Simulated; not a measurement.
# Mo, revPBE: a self-consistent calculation at fixed positions

Program: an electronic-structure code (development build), plane waves with its own PAW datasets. The cell matches entry 9008543 of the Crystallography Open Database, at 1.016 times its volume per atom.

## Input

Lengths are in Å, energies in eV and positions fractional. Keys for the starting density, mixing and convergence are left out.

```yaml
crystal:
  lattice:
    - [-1.58220726, 1.58220726, 1.58220726]
    - [1.58220726, -1.58220726, 1.58220726]
    - [1.58220726, 1.58220726, -1.58220726]
  atoms:
    - { symbol: Mo, position: [0.0, 0.0, 0.0] }
kpoints:
  mp_grid: { grid: [8, 8, 8], shift: [0.0, 0.0, 0.0] }
magnetization:
  spin_polarized: false
scf:
  occupations: { method: cold, width: 0.0443 }
  lower_state_search: "off"
hamiltonian:
  pseudopotentials: { kind: paw }
  xc: revpbe
basis:
  ecutwfc: 420
```

## Result

- Free energy: -4960.9864 eV per cell, -4960.9864 eV per atom (its zero depends on the PAW datasets)
- Energy extrapolated to zero smearing: -4960.9862 eV per cell
- Valence electrons: 14
- k-points at the start of the run: 29
- Spin: not polarised

Electrons near each atom are the smooth valence density's integral over a sphere (radii in Å: Mo 1.40). The spheres may overlap, only waves up to 11 Å⁻¹ are summed, and the values aren't ionic charges.

| Atom | Electrons |
|---|---|
| Mo 1 | 12.82 |

Long-wave Fourier components of the smooth valence density, as its integral over the cell times exp(-iG·r), in electrons:

| h k l | d, Å | Re | Im |
|---|---|---|---|
| 0 0 1 | 2.238 | 5.22 | 0.00 |
| 0 1 0 | 2.238 | 5.22 | 0.00 |
| 0 1 -1 | 2.238 | 5.22 | 0.00 |
| 1 0 0 | 2.238 | 5.22 | 0.00 |
| 1 0 -1 | 2.238 | 5.22 | 0.00 |
| 1 -1 0 | 2.238 | 5.22 | 0.00 |
| 1 1 -1 | 1.582 | 2.53 | 0.00 |
| 1 -1 1 | 1.582 | 2.53 | 0.00 |
| 1 -1 -1 | 1.582 | 2.53 | 0.00 |
| 0 1 1 | 1.292 | 1.32 | 0.00 |
| 0 1 -2 | 1.292 | 1.32 | 0.00 |
| 0 2 -1 | 1.292 | 1.32 | 0.00 |
| 1 0 1 | 1.292 | 1.32 | 0.00 |
| 1 0 -2 | 1.292 | 1.32 | 0.00 |

This state isn't known to be the ground state.
